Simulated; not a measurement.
# Hf2Ni4Sn2SeNa2, PBE: a self-consistent calculation at fixed positions

Program: an electronic-structure code (development build), plane waves with its own PAW datasets. The cell is a stack of two films. It was generated, and needn't be a real material.

## Input

Lengths are in Å, energies in eV and positions fractional. Keys for the starting density, mixing and convergence are left out.

```yaml
crystal:
  lattice:
    - [4.708444, -0.000184, 0.001147]
    - [2.354382, -4.077724, 0.001604]
    - [0.002757, -0.002861, 11.323683]
  atoms:
    - { symbol: Hf, position: [0.157903, 0.869521, 0.192411] }
    - { symbol: Hf, position: [0.478338, 0.233206, 0.4801] }
    - { symbol: Ni, position: [0.800777, 0.545289, 0.09519] }
    - { symbol: Ni, position: [0.181986, 0.866943, 0.401138] }
    - { symbol: Ni, position: [0.505549, 0.219835, 0.260818] }
    - { symbol: Ni, position: [0.811432, 0.584574, 0.557744] }
    - { symbol: Sn, position: [0.506442, 0.15569, 0.029479] }
    - { symbol: Sn, position: [0.770593, 0.561175, 0.343598] }
    - { symbol: Se, position: [0.616099, 0.487672, 0.816012] }
    - { symbol: Na, position: [0.000487, 0.797636, 0.904791] }
    - { symbol: Na, position: [0.242304, 0.19061, 0.691403] }
kpoints:
  mp_grid: { grid: [5, 5, 2], shift: [0.0, 0.0, 0.0] }
magnetization:
  spin_polarized: false
scf:
  occupations: { method: fermi_dirac }
  lower_state_search: "off"
hamiltonian:
  pseudopotentials: { kind: paw }
  xc: pbe
basis:
  ecutwfc: 420
```

## Result

- Free energy: -75292.4803 eV per cell, -6844.7709 eV per atom (its zero depends on the PAW datasets)
- Energy extrapolated to zero smearing: -75292.3692 eV per cell
- Valence electrons: 186
- k-points at the start of the run: 26
- Spin: not polarised

Electrons near each atom are the smooth valence density's integral over a sphere (radii in Å: Hf 1.40, Ni 1.38, Sn 1.40, Se 1.40, Na 1.40). The spheres may overlap, only waves up to 11 Å⁻¹ are summed, and the values aren't ionic charges.

| Atom | Electrons |
|---|---|
| Hf 1 | 23.93 |
| Hf 2 | 23.91 |
| Ni 3 | 17.46 |
| Ni 4 | 17.78 |
| Ni 5 | 17.76 |
| Ni 6 | 17.50 |
| Sn 7 | 12.32 |
| Sn 8 | 12.47 |
| Se 9 | 14.91 |
| Na 10 | 8.50 |
| Na 11 | 8.44 |

Long-wave Fourier components of the smooth valence density, as its integral over the cell times exp(-iG·r), in electrons:

| h k l | d, Å | Re | Im |
|---|---|---|---|
| 0 0 1 | 11.324 | -17.4 | -44.4 |
| 0 0 2 | 5.662 | 6.17 | 1.28 |
| 1 1 0 | 4.078 | 2.01 | 0.91 |
| 0 1 0 | 4.078 | -10.4 | -2.31 |
| 1 0 0 | 4.077 | -18.0 | 7.06 |
| 1 1 1 | 3.837 | 18.0 | -16.7 |
| 0 1 1 | 3.837 | 8.07 | -8.54 |
| 1 0 1 | 3.837 | -3.23 | 7.41 |
| 1 0 -1 | 3.836 | 22.7 | 7.97 |
| 0 1 -1 | 3.836 | -6.65 | 30.1 |
| 1 1 -1 | 3.836 | 2.04 | 11.4 |
| 0 0 3 | 3.775 | -27.9 | -6.23 |
| 1 1 2 | 3.310 | -40.4 | 37.8 |
| 0 1 2 | 3.310 | -8.50 | 0.81 |

This state isn't known to be the ground state.
